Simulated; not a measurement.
# O6NMoSr2, r2SCAN: a self-consistent calculation at fixed positions

Program: an electronic-structure code (development build), plane waves with its own PAW datasets. The cell is a known structure type with other elements put in, at an estimated volume. It was generated, and needn't be a real material.

## Input

Lengths are in Å, energies in eV and positions fractional. Keys for the starting density, mixing and convergence are left out.

```yaml
crystal:
  lattice:
    - [0.0, 5.548205, 0.0]
    - [5.548205, 0.0, 0.0]
    - [2.774102, 2.774102, -3.94692]
  atoms:
    - { symbol: O, position: [0.2426, 0.2426, 0.5148] }
    - { symbol: O, position: [0.7574, 0.7574, 0.4852] }
    - { symbol: "N", position: [0.5, 0.5, 0.0] }
    - { symbol: Mo, position: [0.0, 0.0, 0.0] }
    - { symbol: Sr, position: [0.75, 0.25, 0.5] }
    - { symbol: Sr, position: [0.25, 0.75, 0.5] }
    - { symbol: O, position: [0.2187, 0.2689, 0.0] }
    - { symbol: O, position: [0.2689, 0.7813, 0.0] }
    - { symbol: O, position: [0.7813, 0.7311, 0.0] }
    - { symbol: O, position: [0.7311, 0.2187, 0.0] }
kpoints:
  mp_grid: { grid: [4, 4, 5], shift: [0.0, 0.0, 0.5] }
magnetization:
  spin_polarized: false
scf:
  occupations: { method: fermi_dirac }
  lower_state_search: "off"
hamiltonian:
  pseudopotentials: { kind: paw }
  xc: r2scan
basis:
  ecutwfc: 500
```

## Result

- Free energy: -15873.7492 eV per cell, -1587.3749 eV per atom (its zero depends on the PAW datasets)
- Energy extrapolated to zero smearing: -15873.7069 eV per cell
- Valence electrons: 75
- k-points at the start of the run: 42
- Spin: not polarised

Electrons near each atom are the smooth valence density's integral over a sphere (radii in Å: O 0.95, N 1.02, Mo 1.40, Sr 1.40). The spheres may overlap, only waves up to 11 Å⁻¹ are summed, and the values aren't ionic charges.

| Atom | Electrons |
|---|---|
| O 1 | 5.68 |
| O 2 | 5.68 |
| N 3 | 4.09 |
| Mo 4 | 13.75 |
| Sr 5 | 8.02 |
| Sr 6 | 8.02 |
| O 7 | 5.68 |
| O 8 | 5.68 |
| O 9 | 5.68 |
| O 10 | 5.68 |

Long-wave Fourier components of the smooth valence density, as its integral over the cell times exp(-iG·r), in electrons:

| h k l | d, Å | Re | Im |
|---|---|---|---|
| 0 1 1 | 4.539 | 7.54 | 0.00 |
| 1 0 1 | 4.539 | 7.55 | 0.00 |
| 0 1 0 | 4.539 | 7.54 | 0.00 |
| 1 0 0 | 4.539 | 7.54 | 0.00 |
| 0 0 1 | 3.947 | 11.3 | 0.00 |
| 1 1 1 | 3.923 | 10.7 | 0.00 |
| 1 -1 0 | 3.923 | 10.7 | 0.00 |
| 1 1 2 | 2.783 | 9.23 | 0.00 |
| 1 1 0 | 2.783 | 9.24 | 0.00 |
| 1 -1 1 | 2.783 | 9.23 | 0.00 |
| 1 -1 -1 | 2.783 | 9.24 | 0.00 |
| 0 2 1 | 2.774 | 10.5 | 0.00 |
| 2 0 1 | 2.774 | 10.5 | 0.00 |
| 0 1 2 | 2.377 | 2.78 | 0.00 |

This state isn't known to be the ground state.
